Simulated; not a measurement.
# La2GeMnN6, r2SCAN +U: a self-consistent calculation at fixed positions

Program: an electronic-structure code (development build), plane waves with its own PAW datasets. The cell is a known structure type with other elements put in, then strained and with its atoms displaced. It was generated, and needn't be a real material.

## Input

Lengths are in Å, energies in eV and positions fractional. Keys for the starting density, mixing and convergence are left out.

```yaml
crystal:
  lattice:
    - [2.736386, 1.607977, 4.478417]
    - [-2.79985, 1.611011, 4.516699]
    - [-0.029105, -3.305824, 4.528658]
  atoms:
    - { symbol: La, position: [0.757748, 0.727066, 0.718509] }
    - { symbol: Ge, position: [0.494366, 0.521268, 0.46872] }
    - { symbol: Mn, position: [0.994405, 0.027573, 0.026284] }
    - { symbol: "N", position: [0.690023, 0.22433, 0.821758] }
    - { symbol: "N", position: [0.843985, 0.701978, 0.22613] }
    - { symbol: "N", position: [0.295531, 0.760572, 0.680738] }
    - { symbol: "N", position: [0.19575, 0.323173, 0.732336] }
    - { symbol: "N", position: [0.737818, 0.195, 0.282193] }
    - { symbol: "N", position: [0.303387, 0.752765, 0.187067] }
    - { symbol: La, position: [0.306657, 0.227983, 0.22768] }
kpoints:
  mp_grid: { grid: [4, 4, 4], shift: [0.5, 0.5, 0.5] }
magnetization:
  spin_polarized: true
  magnetic_field: 17.76
scf:
  occupations: { method: fermi_dirac }
hamiltonian:
  pseudopotentials: { kind: paw }
  xc: r2scan
  hubbard:
    projectors: all-electron-ortho-atomic
    sites: [{ species: Mn, l: d, u_eff: 1.16 }]
basis:
  ecutwfc: 500
```

## Result

- Free energy: -23046.4530 eV per cell, -2304.6453 eV per atom (its zero depends on the PAW datasets)
- Energy extrapolated to zero smearing: -23046.3912 eV per cell
- Valence electrons: 81
- k-points at the start of the run: 32
- Spin: collinear
- Total spin moment of the cell: about 1.0 μB

Electrons near each atom are the smooth valence density's integral over a sphere (radii in Å: La 1.40, Ge 1.40, Mn 1.40, N 1.02). The spheres may overlap, only waves up to 11 Å⁻¹ are summed, and the values aren't ionic charges. The spin moments are the program's own, from other spheres that don't overlap.

| Atom | Electrons | Spin moment, μB |
|---|---|---|
| La 1 | 8.28 | 0.01 |
| Ge 2 | 14.09 | -0.01 |
| Mn 3 | 15.77 | -2.17 |
| N 4 | 4.78 | 0.63 |
| N 5 | 4.75 | 0.63 |
| N 6 | 4.83 | 0.65 |
| N 7 | 4.83 | 0.51 |
| N 8 | 5.02 | 0.22 |
| N 9 | 4.93 | 0.40 |
| La 10 | 8.36 | 0.02 |

Eigenvalues of the Hubbard occupation matrices (spin up; spin down):

- Mn 3 3d: 0.15 0.21 0.22 0.35 0.36; 0.61 0.62 0.88 0.91 0.94

Long-wave Fourier components of the smooth valence density, as its integral over the cell times exp(-iG·r), in electrons:

| h k l | d, Å | Re | Im |
|---|---|---|---|
| 0 0 1 | 4.638 | 1.64 | -4.75 |
| 0 1 0 | 4.553 | 0.13 | -0.07 |
| 1 0 0 | 4.515 | -1.81 | 0.03 |
| 1 1 1 | 4.507 | 3.86 | -4.52 |
| 0 1 1 | 3.960 | 18.1 | -8.21 |
| 1 1 0 | 3.952 | 17.7 | 0.62 |
| 1 0 1 | 3.917 | 17.9 | 1.55 |
| 0 1 -1 | 2.821 | 19.8 | -2.42 |
| 1 0 -1 | 2.818 | 18.8 | 0.83 |
| 1 1 2 | 2.802 | 18.6 | -1.43 |
| 1 2 1 | 2.776 | 18.8 | -3.14 |
| 1 -1 0 | 2.768 | 16.7 | 3.01 |
| 2 1 1 | 2.744 | 19.6 | -1.09 |
| 1 1 -1 | 2.413 | 0.18 | 3.91 |

This state isn't known to be the ground state.
